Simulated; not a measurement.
# SmTe, PBE: a self-consistent calculation at fixed positions

Program: an electronic-structure code (development build), plane waves with its own PAW datasets. The cell is a known structure type with other elements put in, at an estimated volume. It was generated, and needn't be a real material.

## Input

Lengths are in Å, energies in eV and positions fractional. Keys for the starting density, mixing and convergence are left out.

```yaml
crystal:
  lattice:
    - [0.0, 3.215554, 3.215554]
    - [3.215554, 0.0, 3.215554]
    - [3.215554, 3.215554, 0.0]
  atoms:
    - { symbol: Sm, position: [0.0, 0.0, 0.0] }
    - { symbol: Te, position: [0.5, 0.5, 0.5] }
kpoints:
  mp_grid: { grid: [5, 5, 5], shift: [0.0, 0.0, 0.0] }
magnetization:
  spin_polarized: false
scf:
  occupations: { method: fermi_dirac }
  lower_state_search: "off"
hamiltonian:
  pseudopotentials: { kind: paw }
  xc: pbe
basis:
  ecutwfc: 420
```

## Result

- Free energy: -15223.1437 eV per cell, -7611.5718 eV per atom (its zero depends on the PAW datasets)
- Energy extrapolated to zero smearing: -15222.7126 eV per cell
- Valence electrons: 32
- k-points at the start of the run: 10
- Spin: not polarised

Electrons near each atom are the smooth valence density's integral over a sphere (radii in Å: Sm 1.40, Te 1.40). The spheres may overlap, only waves up to 11 Å⁻¹ are summed, and the values aren't ionic charges.

| Atom | Electrons |
|---|---|
| Sm 1 | 13.68 |
| Te 2 | 14.24 |

Long-wave Fourier components of the smooth valence density, as its integral over the cell times exp(-iG·r), in electrons:

| h k l | d, Å | Re | Im |
|---|---|---|---|
| 1 1 1 | 3.713 | -0.75 | 0.00 |
| 0 0 1 | 3.713 | -0.75 | 0.00 |
| 0 1 0 | 3.713 | -0.75 | 0.00 |
| 1 0 0 | 3.713 | -0.75 | 0.00 |
| 0 1 1 | 3.216 | 19.2 | 0.00 |
| 1 0 1 | 3.216 | 19.2 | 0.00 |
| 1 1 0 | 3.216 | 19.2 | 0.00 |
| 1 1 2 | 2.274 | 13.4 | 0.00 |
| 1 -1 0 | 2.274 | 13.4 | 0.00 |
| 0 1 -1 | 2.274 | 13.4 | 0.00 |
| 1 0 -1 | 2.274 | 13.4 | 0.00 |
| 1 2 1 | 2.274 | 13.4 | 0.00 |
| 2 1 1 | 2.274 | 13.4 | 0.00 |
| 1 -1 1 | 1.939 | -0.76 | 0.00 |

This state isn't known to be the ground state.
